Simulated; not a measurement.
# CH2F2, B3LYP: a self-consistent calculation at fixed positions

Program: an electronic-structure code (development build), plane waves with its own PAW datasets. The system is an isolated atom, molecule or cluster in a periodic box.

## Input

Lengths are in Å, energies in eV and positions fractional. Keys for the starting density, mixing and convergence are left out.

```yaml
crystal:
  lattice:
    - [10.901638, 0.0, 0.0]
    - [0.0, 10.366725, 0.0]
    - [0.0, 0.0, 10.405278]
  atoms:
    - { symbol: C, position: [0.479756111, 0.503434883, 0.496824549], spin: 0.3333 }
    - { symbol: H, position: [0.475740995, 0.45251557, 0.409113163] }
    - { symbol: F, position: [0.461498061, 0.423617787, 0.590886837], spin: 0.3333 }
    - { symbol: F, position: [0.590032415, 0.552294965, 0.505343728], spin: 0.3333 }
    - { symbol: H, position: [0.409967585, 0.576382213, 0.493836638] }
kpoints:
  mp_grid: { grid: [1, 1, 1], shift: [0, 0, 0] }
magnetization:
  spin_polarized: true
scf:
  occupations: { method: fermi_dirac }
hamiltonian:
  pseudopotentials: { kind: paw }
  xc: b3lyp
basis:
  ecutwfc: 420
total_charge: 1
```

## Result

- Free energy: -1894.5313 eV per cell, -378.9063 eV per atom (its zero depends on the PAW datasets)
- Energy extrapolated to zero smearing: -1894.5313 eV per cell
- Valence electrons: 19
- k-points at the start of the run: 1
- Spin: collinear
- Total spin moment of the cell: about 1.0 μB

Electrons near each atom are the smooth valence density's integral over a sphere (radii in Å: C 1.06, H 0.66, F 0.96). The spheres may overlap, only waves up to 11 Å⁻¹ are summed, and the values aren't ionic charges. The spin moments are the program's own, from other spheres that don't overlap.

| Atom | Electrons | Spin moment, μB |
|---|---|---|
| C 1 | 5.61 | 0.04 |
| H 2 | 0.82 | 0.11 |
| F 3 | 6.79 | 0.20 |
| F 4 | 6.78 | 0.20 |
| H 5 | 0.81 | 0.10 |

Long-wave Fourier components of the smooth valence density, as its integral over the cell times exp(-iG·r), in electrons:

| h k l | d, Å | Re | Im |
|---|---|---|---|
| 1 0 0 | 10.902 | -17.1 | 1.06 |
| 0 0 1 | 10.405 | -17.3 | 3.39 |
| 0 1 0 | 10.367 | -17.2 | -0.74 |
| 1 0 1 | 7.527 | 16.2 | -4.50 |
| 1 0 -1 | 7.527 | 14.9 | 1.88 |
| 1 1 0 | 7.512 | 13.8 | -0.07 |
| 1 -1 0 | 7.512 | 17.3 | -2.09 |
| 0 1 1 | 7.344 | 17.2 | -2.69 |
| 0 1 -1 | 7.344 | 14.2 | 3.13 |
| 1 1 1 | 6.091 | -14.5 | 3.11 |
| 1 1 -1 | 6.091 | -10.5 | -1.54 |
| 1 -1 1 | 6.091 | -14.8 | 4.95 |
| 1 -1 -1 | 6.091 | -16.6 | -1.36 |
| 2 0 0 | 5.451 | 12.3 | -1.19 |

This state isn't known to be the ground state.
